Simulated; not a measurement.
# NdN, r2SCAN: a self-consistent calculation at fixed positions

Program: an electronic-structure code (development build), plane waves with its own PAW datasets. The cell is a known structure type with other elements put in, then strained and with its atoms displaced. It was generated, and needn't be a real material.

## Input

Lengths are in Å, energies in eV and positions fractional. Keys for the starting density, mixing and convergence are left out.

```yaml
crystal:
  lattice:
    - [-0.031462, 2.515374, 2.533765]
    - [2.563994, -0.061302, 2.563605]
    - [2.533406, 2.514625, -0.030713]
  atoms:
    - { symbol: Nd, position: [0.996673, 0.967902, 0.97149] }
    - { symbol: "N", position: [0.498978, 0.505371, 0.502507] }
kpoints:
  mp_grid: { grid: [6, 6, 6], shift: [0.5, 0.5, 0.5] }
magnetization:
  spin_polarized: false
scf:
  occupations: { method: fermi_dirac }
  lower_state_search: standard
hamiltonian:
  pseudopotentials: { kind: paw }
  xc: r2scan
basis:
  ecutwfc: 500
```

## Result

- Free energy: -7730.5471 eV per cell, -3865.2736 eV per atom (its zero depends on the PAW datasets)
- Energy extrapolated to zero smearing: -7730.4023 eV per cell
- Valence electrons: 19
- k-points at the start of the run: 108
- Spin: not polarised

Electrons near each atom are the smooth valence density's integral over a sphere (radii in Å: Nd 1.40, N 1.02). The spheres may overlap, only waves up to 11 Å⁻¹ are summed, and the values aren't ionic charges.

| Atom | Electrons |
|---|---|
| Nd 1 | 11.58 |
| N 2 | 4.79 |

Long-wave Fourier components of the smooth valence density, as its integral over the cell times exp(-iG·r), in electrons:

| h k l | d, Å | Re | Im |
|---|---|---|---|
| 0 1 0 | 3.001 | 2.87 | 1.43 |
| 1 0 0 | 2.954 | 2.94 | 0.11 |
| 0 0 1 | 2.953 | 2.82 | 1.20 |
| 1 1 1 | 2.906 | 2.35 | 2.61 |
| 0 1 1 | 2.564 | 7.85 | 1.75 |
| 1 1 0 | 2.563 | 8.09 | 1.05 |
| 1 0 1 | 2.545 | 8.03 | 0.98 |
| 1 -1 0 | 1.828 | 4.01 | -0.36 |
| 0 1 -1 | 1.828 | 4.05 | 0.02 |
| 1 0 -1 | 1.813 | 3.92 | -0.33 |
| 1 2 1 | 1.812 | 3.54 | 1.18 |
| 2 1 1 | 1.785 | 3.57 | 0.85 |
| 1 1 2 | 1.784 | 3.41 | 1.10 |
| 0 2 1 | 1.558 | -0.02 | 0.80 |

This state isn't known to be the ground state.
